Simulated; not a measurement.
# O6W2, PBE: a self-consistent calculation at fixed positions

Program: an electronic-structure code (development build), plane waves with its own PAW datasets. The cell is strained, with displaced atoms. It was generated, and needn't be a real material.

## Input

Lengths are in Å, energies in eV and positions fractional. Keys for the starting density, mixing and convergence are left out.

```yaml
crystal:
  lattice:
    - [5.66307492, 0.02323069, 0.03165387]
    - [0.02323069, 5.67921054, -0.00495738]
    - [0.02132849, -0.0033403, 3.83479857]
  atoms:
    - { symbol: O, position: [0.26184331, 0.23946054, 0.4772687] }
    - { symbol: O, position: [0.73476601, 0.73953806, 0.53120673] }
    - { symbol: W, position: [0.25595837, 0.24407636, 0.91327337] }
    - { symbol: W, position: [0.72942736, 0.76689204, 0.07571926] }
    - { symbol: O, position: [0.00249691, 0.99104183, 0.00159091] }
    - { symbol: O, position: [0.5112736, 0.98395141, 0.0001071] }
    - { symbol: O, position: [0.48096572, 0.50128978, 0.02505821] }
    - { symbol: O, position: [0.99051755, 0.49731238, 0.01437883] }
kpoints:
  mp_grid: { grid: [3, 3, 5], shift: [0.5, 0.0, 0.0] }
magnetization:
  spin_polarized: false
scf:
  occupations: { method: gaussian, width: 0.2474 }
  lower_state_search: "off"
hamiltonian:
  pseudopotentials: { kind: paw }
  xc: pbe
basis:
  ecutwfc: 420
```

## Result

- Free energy: -24174.5296 eV per cell, -3021.8162 eV per atom (its zero depends on the PAW datasets)
- Energy extrapolated to zero smearing: -24174.5281 eV per cell
- Valence electrons: 64
- k-points at the start of the run: 23
- Spin: not polarised

Electrons near each atom are the smooth valence density's integral over a sphere (radii in Å: O 0.95, W 1.40). The spheres may overlap, only waves up to 11 Å⁻¹ are summed, and the values aren't ionic charges.

| Atom | Electrons |
|---|---|
| O 1 | 5.89 |
| O 2 | 5.82 |
| W 3 | 13.10 |
| W 4 | 13.32 |
| O 5 | 5.63 |
| O 6 | 5.81 |
| O 7 | 5.64 |
| O 8 | 5.57 |

Long-wave Fourier components of the smooth valence density, as its integral over the cell times exp(-iG·r), in electrons:

| h k l | d, Å | Re | Im |
|---|---|---|---|
| 0 1 0 | 5.679 | 1.44 | 0.82 |
| 1 0 0 | 5.663 | -2.62 | -0.08 |
| 1 1 0 | 4.027 | -28.3 | -0.74 |
| 1 -1 0 | 3.994 | 27.9 | 1.87 |
| 0 0 1 | 3.835 | 25.5 | -0.50 |
| 1 0 1 | 3.192 | 5.53 | 0.74 |
| 0 1 -1 | 3.181 | -4.84 | 0.14 |
| 0 1 1 | 3.175 | 6.80 | 1.66 |
| 1 0 -1 | 3.159 | -5.96 | -0.32 |
| 0 2 0 | 2.840 | -4.55 | 1.30 |
| 2 0 0 | 2.831 | -4.48 | -0.64 |
| 1 1 1 | 2.786 | -2.93 | -0.22 |
| 1 -1 1 | 2.779 | 3.68 | 2.64 |
| 1 1 -1 | 2.768 | -3.10 | 1.64 |

This state isn't known to be the ground state.
